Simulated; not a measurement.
# SbTa, r2SCAN: a self-consistent calculation at fixed positions

Program: an electronic-structure code (development build), plane waves with its own PAW datasets. The cell is a known structure type with other elements put in, at an estimated volume, with no exact symmetry. It was generated, and needn't be a real material.

## Input

Lengths are in Å, energies in eV and positions fractional. Keys for the starting density, mixing and convergence are left out.

```yaml
crystal:
  lattice:
    - [3.59682646, -0.08012361, -0.11704923]
    - [-0.08012361, 3.69628942, -0.10046904]
    - [-0.11704923, -0.10046904, 3.53710372]
  atoms:
    - { symbol: Sb, position: [0.993143, 0.99948, 0.990336] }
    - { symbol: Ta, position: [0.497318, 0.496641, 0.541809] }
kpoints:
  mp_grid: { grid: [5, 5, 5], shift: [0.5, 0.0, 0.5] }
magnetization:
  spin_polarized: false
scf:
  occupations: { method: gaussian, width: 0.1315 }
  lower_state_search: "off"
hamiltonian:
  pseudopotentials: { kind: paw }
  xc: r2scan
basis:
  ecutwfc: 500
```

## Result

- Free energy: -16442.4746 eV per cell, -8221.2373 eV per atom (its zero depends on the PAW datasets)
- Energy extrapolated to zero smearing: -16442.4697 eV per cell
- Valence electrons: 28
- k-points at the start of the run: 63
- Spin: not polarised

Electrons near each atom are the smooth valence density's integral over a sphere (radii in Å: Sb 1.40, Ta 1.40). The spheres may overlap, only waves up to 11 Å⁻¹ are summed, and the values aren't ionic charges.

| Atom | Electrons |
|---|---|
| Sb 1 | 13.16 |
| Ta 2 | 10.84 |

Long-wave Fourier components of the smooth valence density, as its integral over the cell times exp(-iG·r), in electrons:

| h k l | d, Å | Re | Im |
|---|---|---|---|
| 0 1 0 | 3.689 | 2.31 | -0.14 |
| 1 0 0 | 3.588 | 2.34 | 0.31 |
| 0 0 1 | 3.527 | 2.62 | 2.65 |
| 1 -1 0 | 2.634 | 13.4 | 0.29 |
| 0 1 -1 | 2.626 | 13.1 | 1.09 |
| 1 0 -1 | 2.605 | 13.0 | 1.36 |
| 1 1 0 | 2.514 | 12.5 | 0.53 |
| 0 1 1 | 2.479 | 12.2 | -0.72 |
| 1 0 1 | 2.435 | 11.9 | -0.42 |
| 1 1 -1 | 2.136 | 2.60 | -1.22 |
| 1 -1 -1 | 2.119 | 2.55 | -1.10 |
| 1 -1 1 | 2.102 | 2.53 | 1.60 |
| 1 1 1 | 1.968 | 2.46 | 1.32 |
| 0 2 0 | 1.845 | 8.22 | 0.17 |

This state isn't known to be the ground state.
